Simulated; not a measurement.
# Na2S4Ca2, PBE: a self-consistent calculation at fixed positions

Program: an electronic-structure code (development build), plane waves with its own PAW datasets. The cell is a known structure type with other elements put in, at an estimated volume. It was generated, and needn't be a real material.

## Input

Lengths are in Å, energies in eV and positions fractional. Keys for the starting density, mixing and convergence are left out.

```yaml
crystal:
  lattice:
    - [5.767127, 0.0, 0.0]
    - [-0.007046, 5.764158, 0.0]
    - [-2.691867, -2.697319, 5.585514]
  atoms:
    - { symbol: Na, position: [0.3684, 0.6338, 0.7495] }
    - { symbol: Na, position: [0.6316, 0.3662, 0.2505] }
    - { symbol: S, position: [0.3091, 0.1319, 0.7399] }
    - { symbol: S, position: [0.6909, 0.8681, 0.2601] }
    - { symbol: Ca, position: [0.10271, 0.89721, 0.25] }
    - { symbol: Ca, position: [0.89729, 0.10279, 0.75] }
    - { symbol: S, position: [0.1319, 0.3093, 0.2406] }
    - { symbol: S, position: [0.8681, 0.6907, 0.7594] }
kpoints:
  mp_grid: { grid: [4, 4, 3], shift: [0.5, 0.0, 0.5] }
magnetization:
  spin_polarized: false
scf:
  occupations: { method: fermi_dirac }
  lower_state_search: "off"
hamiltonian:
  pseudopotentials: { kind: paw }
  xc: pbe
basis:
  ecutwfc: 420
```

## Result

- Free energy: -10223.0137 eV per cell, -1277.8767 eV per atom (its zero depends on the PAW datasets)
- Energy extrapolated to zero smearing: -10222.8685 eV per cell
- Valence electrons: 62
- k-points at the start of the run: 24
- Spin: not polarised

Electrons near each atom are the smooth valence density's integral over a sphere (radii in Å: Na 1.40, S 1.32, Ca 1.40). The spheres may overlap, only waves up to 11 Å⁻¹ are summed, and the values aren't ionic charges.

| Atom | Electrons |
|---|---|
| Na 1 | 8.28 |
| Na 2 | 8.28 |
| S 3 | 5.29 |
| S 4 | 5.29 |
| Ca 5 | 8.74 |
| Ca 6 | 8.74 |
| S 7 | 5.29 |
| S 8 | 5.29 |

Long-wave Fourier components of the smooth valence density, as its integral over the cell times exp(-iG·r), in electrons:

| h k l | d, Å | Re | Im |
|---|---|---|---|
| 0 0 1 | 5.585 | -0.09 | 0.00 |
| 1 0 0 | 5.194 | 4.89 | 0.00 |
| 0 1 0 | 5.191 | 5.03 | 0.00 |
| 1 0 -1 | 5.053 | -3.40 | 0.00 |
| 0 1 -1 | 5.053 | 3.59 | 0.00 |
| 1 -1 0 | 4.079 | 9.60 | 0.00 |
| 1 1 -1 | 4.070 | -0.23 | 0.00 |
| 1 1 0 | 3.366 | 14.4 | 0.00 |
| 1 -1 1 | 3.295 | -14.4 | 0.00 |
| 1 -1 -1 | 3.294 | 14.4 | 0.00 |
| 1 1 -2 | 3.218 | -14.0 | 0.00 |
| 1 0 1 | 3.177 | 4.52 | 0.00 |
| 0 1 1 | 3.175 | -4.59 | 0.00 |
| 0 1 -2 | 3.081 | -0.93 | 0.00 |

This state isn't known to be the ground state.
